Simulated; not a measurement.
# NbCrF6, r2SCAN: a self-consistent calculation at fixed positions

Program: an electronic-structure code (development build), plane waves with its own PAW datasets. The cell is strained, with displaced atoms. It was generated, and needn't be a real material.

## Input

Lengths are in Å, energies in eV and positions fractional. Keys for the starting density, mixing and convergence are left out.

```yaml
crystal:
  lattice:
    - [0.012053, 5.588031, -0.044805]
    - [5.536862, 0.012053, 0.032545]
    - [2.749629, 2.834222, -4.296526]
  atoms:
    - { symbol: Nb, position: [0.001927, 0.000671, 0.002145] }
    - { symbol: Cr, position: [0.502858, 0.500069, 0.01203] }
    - { symbol: F, position: [0.240262, 0.250628, 0.994257] }
    - { symbol: F, position: [0.248248, 0.755453, 0.000164] }
    - { symbol: F, position: [0.758039, 0.755862, 0.001788] }
    - { symbol: F, position: [0.758035, 0.246801, 0.003881] }
    - { symbol: F, position: [0.21276, 0.217802, 0.566358] }
    - { symbol: F, position: [0.779834, 0.779326, 0.427051] }
kpoints:
  mp_grid: { grid: [4, 4, 4], shift: [0.5, 0.5, 0.5] }
magnetization:
  spin_polarized: true
scf:
  occupations: { method: methfessel_paxton, width: 0.1876 }
hamiltonian:
  pseudopotentials: { kind: paw }
  xc: r2scan
basis:
  ecutwfc: 500
```

## Result

- Free energy: -12811.0900 eV per cell, -1601.3862 eV per atom (its zero depends on the PAW datasets)
- Energy extrapolated to zero smearing: -12811.0906 eV per cell
- Valence electrons: 69
- k-points at the start of the run: 32
- Spin: collinear
- Total spin moment of the cell: about 3.0 μB

Electrons near each atom are the smooth valence density's integral over a sphere (radii in Å: Nb 1.40, Cr 1.40, F 0.96). The spheres may overlap, only waves up to 11 Å⁻¹ are summed, and the values aren't ionic charges. The spin moments are the program's own, from other spheres that don't overlap.

| Atom | Electrons | Spin moment, μB |
|---|---|---|
| Nb 1 | 12.61 | -0.38 |
| Cr 2 | 13.19 | 3.11 |
| F 3 | 6.82 | -0.03 |
| F 4 | 6.82 | -0.02 |
| F 5 | 6.83 | -0.02 |
| F 6 | 6.83 | -0.02 |
| F 7 | 6.80 | 0.03 |
| F 8 | 6.81 | 0.03 |

Long-wave Fourier components of the smooth valence density, as its integral over the cell times exp(-iG·r), in electrons:

| h k l | d, Å | Re | Im |
|---|---|---|---|
| 1 0 1 | 4.717 | 2.42 | 0.97 |
| 0 1 0 | 4.677 | 0.93 | -0.02 |
| 1 0 0 | 4.648 | 1.69 | 0.15 |
| 0 1 1 | 4.627 | 1.73 | 0.80 |
| 0 0 1 | 4.290 | 33.6 | -1.18 |
| 1 1 1 | 3.942 | 31.2 | -1.06 |
| 1 -1 0 | 3.924 | 31.2 | 0.40 |
| 1 -1 1 | 2.924 | 5.73 | -0.66 |
| 1 1 2 | 2.907 | 5.89 | -3.22 |
| 1 1 0 | 2.898 | 5.67 | -0.73 |
| 1 -1 -1 | 2.868 | 5.77 | 0.77 |
| 2 0 1 | 2.794 | 4.58 | -0.23 |
| 0 2 1 | 2.768 | 4.45 | 0.16 |
| 1 0 2 | 2.562 | -7.22 | 0.78 |

This state isn't known to be the ground state.
